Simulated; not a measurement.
# Sc10Sn6, a composed functional: a self-consistent calculation at fixed positions

Program: an electronic-structure code (development build), plane waves with its own PAW datasets. The cell is strained, with displaced atoms. It was generated, and needn't be a real material.

## Input

Lengths are in Å, energies in eV and positions fractional. Keys for the starting density, mixing and convergence are left out.

```yaml
crystal:
  lattice:
    - [8.418188, -0.046244, 0.01697]
    - [-4.249143, 7.286483, -0.009185]
    - [0.012306, -0.000586, 6.090897]
  atoms:
    - { symbol: Sc, position: [0.228332, 0.002227, 0.300043] }
    - { symbol: Sc, position: [0.236343, 0.214866, 0.718248] }
    - { symbol: Sc, position: [0.033571, 0.251951, 0.247714] }
    - { symbol: Sc, position: [0.780382, 0.008734, 0.773586] }
    - { symbol: Sc, position: [0.747697, 0.76213, 0.23179] }
    - { symbol: Sc, position: [0.986364, 0.718774, 0.754455] }
    - { symbol: Sc, position: [0.332428, 0.666708, 0.992494] }
    - { symbol: Sc, position: [0.634966, 0.358176, 0.522455] }
    - { symbol: Sc, position: [0.6882, 0.352068, 0.980806] }
    - { symbol: Sc, position: [0.340069, 0.680542, 0.509621] }
    - { symbol: Sn, position: [0.614897, 0.003853, 0.251971] }
    - { symbol: Sn, position: [0.586495, 0.612862, 0.731877] }
    - { symbol: Sn, position: [0.039311, 0.626298, 0.177239] }
    - { symbol: Sn, position: [0.376863, 0.013572, 0.774764] }
    - { symbol: Sn, position: [0.412665, 0.408606, 0.282445] }
    - { symbol: Sn, position: [0.981831, 0.363159, 0.745478] }
kpoints:
  mp_grid: { grid: [3, 3, 3], shift: [0.5, 0.5, 0.5] }
magnetization:
  spin_polarized: false
scf:
  occupations: { method: fermi_dirac, width: 0.1302 }
  lower_state_search: "off"
hamiltonian:
  pseudopotentials: { kind: paw }
  xc: { exchange: r2scan, correlation: pbesol }
basis:
  ecutwfc: 500
```

## Result

- Free energy: -57735.1442 eV per cell, -3608.4465 eV per atom (its zero depends on the PAW datasets)
- Energy extrapolated to zero smearing: -57734.8588 eV per cell
- Valence electrons: 194
- k-points at the start of the run: 14
- Spin: not polarised

Electrons near each atom are the smooth valence density's integral over a sphere (radii in Å: Sc 1.40, Sn 1.40). The spheres may overlap, only waves up to 11 Å⁻¹ are summed, and the values aren't ionic charges.

| Atom | Electrons |
|---|---|
| Sc 1 | 9.39 |
| Sc 2 | 9.54 |
| Sc 3 | 9.38 |
| Sc 4 | 9.44 |
| Sc 5 | 9.39 |
| Sc 6 | 9.46 |
| Sc 7 | 9.63 |
| Sc 8 | 9.67 |
| Sc 9 | 9.54 |
| Sc 10 | 9.53 |
| Sn 11 | 12.44 |
| Sn 12 | 12.59 |
| Sn 13 | 12.59 |
| Sn 14 | 12.54 |
| Sn 15 | 12.63 |
| Sn 16 | 12.56 |

Long-wave Fourier components of the smooth valence density, as the integral over the cell of the density times exp(-iG·r), in electrons:

| h k l | d, Å | Re | Im |
|---|---|---|---|
| 1 -1 0 | 7.318 | -6.66 | 0.42 |
| 0 1 0 | 7.263 | -12.6 | 0.65 |
| 1 0 0 | 7.249 | -12.3 | -3.83 |
| 0 0 1 | 6.091 | 1.04 | 4.99 |
| 1 -1 1 | 4.690 | -7.70 | -1.32 |
| 1 -1 -1 | 4.673 | -16.3 | 3.31 |
| 1 0 1 | 4.671 | 5.93 | 7.25 |
| 0 1 -1 | 4.667 | -5.04 | 7.67 |
| 0 1 1 | 4.667 | 3.12 | 4.63 |
| 1 0 -1 | 4.655 | 12.2 | 4.20 |
| 1 -2 0 | 4.217 | -5.87 | 5.21 |
| 2 -1 0 | 4.209 | -18.9 | 4.51 |
| 1 1 0 | 4.177 | -3.92 | -4.52 |
| 2 -2 0 | 3.659 | -6.65 | 1.02 |

This state isn't known to be the ground state.
